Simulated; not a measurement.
# Si3Mn2Ca2CoCu2S4, r2SCAN: a self-consistent calculation at fixed positions

Program: an electronic-structure code (development build), plane waves with its own PAW datasets. The cell is a stack of two films. It was generated, and needn't be a real material.

## Input

Lengths are in Å, energies in eV and positions fractional. Keys for the starting density, mixing and convergence are left out.

```yaml
crystal:
  lattice:
    - [5.656384, 0.034289, -0.003368]
    - [0.038061, 6.439769, 0.012334]
    - [-0.005286, 0.017436, 8.961417]
  atoms:
    - { symbol: Si, position: [0.503299, 0.530898, 0.304433] }
    - { symbol: Si, position: [0.997592, 0.118891, 0.316058] }
    - { symbol: Mn, position: [0.774438, 0.348007, 0.109949] }
    - { symbol: Mn, position: [0.27504, 0.334604, 0.110766] }
    - { symbol: Ca, position: [0.526842, 0.020375, 0.29442] }
    - { symbol: Ca, position: [0.998411, 0.683, 0.299118] }
    - { symbol: Co, position: [0.083956, 0.59663, 0.663485] }
    - { symbol: Si, position: [0.596659, 0.091672, 0.649254] }
    - { symbol: Cu, position: [0.052666, 0.081941, 0.872008] }
    - { symbol: Cu, position: [0.548207, 0.595582, 0.868657] }
    - { symbol: S, position: [0.342532, 0.858666, 0.530365] }
    - { symbol: S, position: [0.780806, 0.860896, 0.75959] }
    - { symbol: S, position: [0.835345, 0.317926, 0.52386] }
    - { symbol: S, position: [0.340674, 0.300179, 0.737251] }
kpoints:
  mp_grid: { grid: [3, 3, 2], shift: [0.5, 0.0, 0.0] }
magnetization:
  spin_polarized: false
scf:
  occupations: { method: fermi_dirac }
  lower_state_search: "off"
hamiltonian:
  pseudopotentials: { kind: paw }
  xc: r2scan
basis:
  ecutwfc: 500
```

## Result

- Free energy: -35377.6716 eV per cell, -2526.9765 eV per atom (its zero depends on the PAW datasets)
- Energy extrapolated to zero smearing: -35377.4063 eV per cell
- Valence electrons: 141
- k-points at the start of the run: 10
- Spin: not polarised

Electrons near each atom are the smooth valence density's integral over a sphere (radii in Å: Si 1.40, Mn 1.40, Ca 1.40, Co 1.39, Cu 1.40, S 1.32). The spheres may overlap, only waves up to 11 Å⁻¹ are summed, and the values aren't ionic charges.

| Atom | Electrons |
|---|---|
| Si 1 | 3.05 |
| Si 2 | 3.15 |
| Mn 3 | 14.12 |
| Mn 4 | 14.09 |
| Ca 5 | 8.58 |
| Ca 6 | 8.44 |
| Co 7 | 16.14 |
| Si 8 | 3.85 |
| Cu 9 | 18.23 |
| Cu 10 | 18.18 |
| S 11 | 5.34 |
| S 12 | 5.52 |
| S 13 | 5.31 |
| S 14 | 5.43 |

Long-wave Fourier components of the smooth valence density, as its integral over the cell times exp(-iG·r), in electrons:

| h k l | d, Å | Re | Im |
|---|---|---|---|
| 0 0 1 | 8.961 | 18.0 | 13.9 |
| 0 1 0 | 6.439 | -17.6 | -10.8 |
| 1 0 0 | 5.656 | 9.15 | -4.43 |
| 0 1 1 | 5.239 | -22.8 | -21.6 |
| 0 1 -1 | 5.220 | 9.29 | -18.6 |
| 1 0 -1 | 4.786 | -11.9 | -4.76 |
| 1 0 1 | 4.780 | 1.09 | 10.5 |
| 0 0 2 | 4.481 | -20.7 | 1.74 |
| 1 1 0 | 4.275 | 6.03 | -5.39 |
| 1 -1 0 | 4.224 | 9.20 | 2.37 |
| 1 1 1 | 3.861 | 22.5 | -8.73 |
| 1 1 -1 | 3.856 | 8.47 | -31.9 |
| 1 -1 -1 | 3.826 | 48.4 | -14.1 |
| 1 -1 1 | 3.816 | 28.1 | 26.8 |

This state isn't known to be the ground state.
